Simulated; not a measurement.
# FeO3La, PBE: a self-consistent calculation at fixed positions

Program: an electronic-structure code (development build), plane waves with its own PAW datasets. The cell is a known structure type with other elements put in, at an estimated volume. It was generated, and needn't be a real material.

## Input

Lengths are in Å, energies in eV and positions fractional. Keys for the starting density, mixing and convergence are left out.

```yaml
crystal:
  lattice:
    - [4.08526053, 0.0, 0.0]
    - [0.0, 4.08526053, 0.0]
    - [0.0, 0.0, 4.08526053]
  atoms:
    - { symbol: Fe, position: [0.0, 0.0, 0.0], spin: 5.0 }
    - { symbol: O, position: [0.5, 0.0, 0.0] }
    - { symbol: O, position: [0.0, 0.5, 0.0] }
    - { symbol: O, position: [0.0, 0.0, 0.5] }
    - { symbol: La, position: [0.5, 0.5, 0.5] }
kpoints:
  mp_grid: { grid: [5, 5, 5], shift: [0.0, 0.0, 0.0] }
magnetization:
  spin_polarized: true
scf:
  occupations: { method: fermi_dirac, width: 0.0639 }
hamiltonian:
  pseudopotentials: { kind: paw }
  xc: pbe
basis:
  ecutwfc: 420
```

## Result

- Free energy: -12436.5453 eV per cell, -2487.3091 eV per atom (its zero depends on the PAW datasets)
- Energy extrapolated to zero smearing: -12436.5262 eV per cell
- Valence electrons: 45
- k-points at the start of the run: 10
- Spin: collinear
- Total spin moment of the cell: about 4.0 μB

Electrons near each atom are the smooth valence density's integral over a sphere (radii in Å: Fe 1.40, O 0.95, La 1.40). The spheres may overlap, only waves up to 11 Å⁻¹ are summed, and the values aren't ionic charges. The spin moments are the program's own, from other spheres that don't overlap.

| Atom | Electrons | Spin moment, μB |
|---|---|---|
| Fe 1 | 15.80 | 3.31 |
| O 2 | 5.60 | 0.14 |
| O 3 | 5.60 | 0.14 |
| O 4 | 5.60 | 0.14 |
| La 5 | 7.97 | 0.00 |

Long-wave Fourier components of the smooth valence density, as the integral over the cell of the density times exp(-iG·r), in electrons:

| h k l | d, Å | Re | Im |
|---|---|---|---|
| 0 0 1 | 4.085 | 12.2 | 0.00 |
| 0 1 0 | 4.085 | 12.2 | 0.00 |
| 1 0 0 | 4.085 | 12.2 | 0.00 |
| 0 1 1 | 2.889 | 10.3 | 0.00 |
| 0 1 -1 | 2.889 | 10.3 | 0.00 |
| 1 0 1 | 2.889 | 10.3 | 0.00 |
| 1 0 -1 | 2.889 | 10.3 | 0.00 |
| 1 1 0 | 2.889 | 10.3 | 0.00 |
| 1 -1 0 | 2.889 | 10.3 | 0.00 |
| 1 1 1 | 2.359 | -3.85 | 0.00 |
| 1 1 -1 | 2.359 | -3.85 | 0.00 |
| 1 -1 1 | 2.359 | -3.85 | 0.00 |
| 1 -1 -1 | 2.359 | -3.85 | 0.00 |
| 0 0 2 | 2.043 | 19.3 | 0.00 |

This state isn't known to be the ground state.
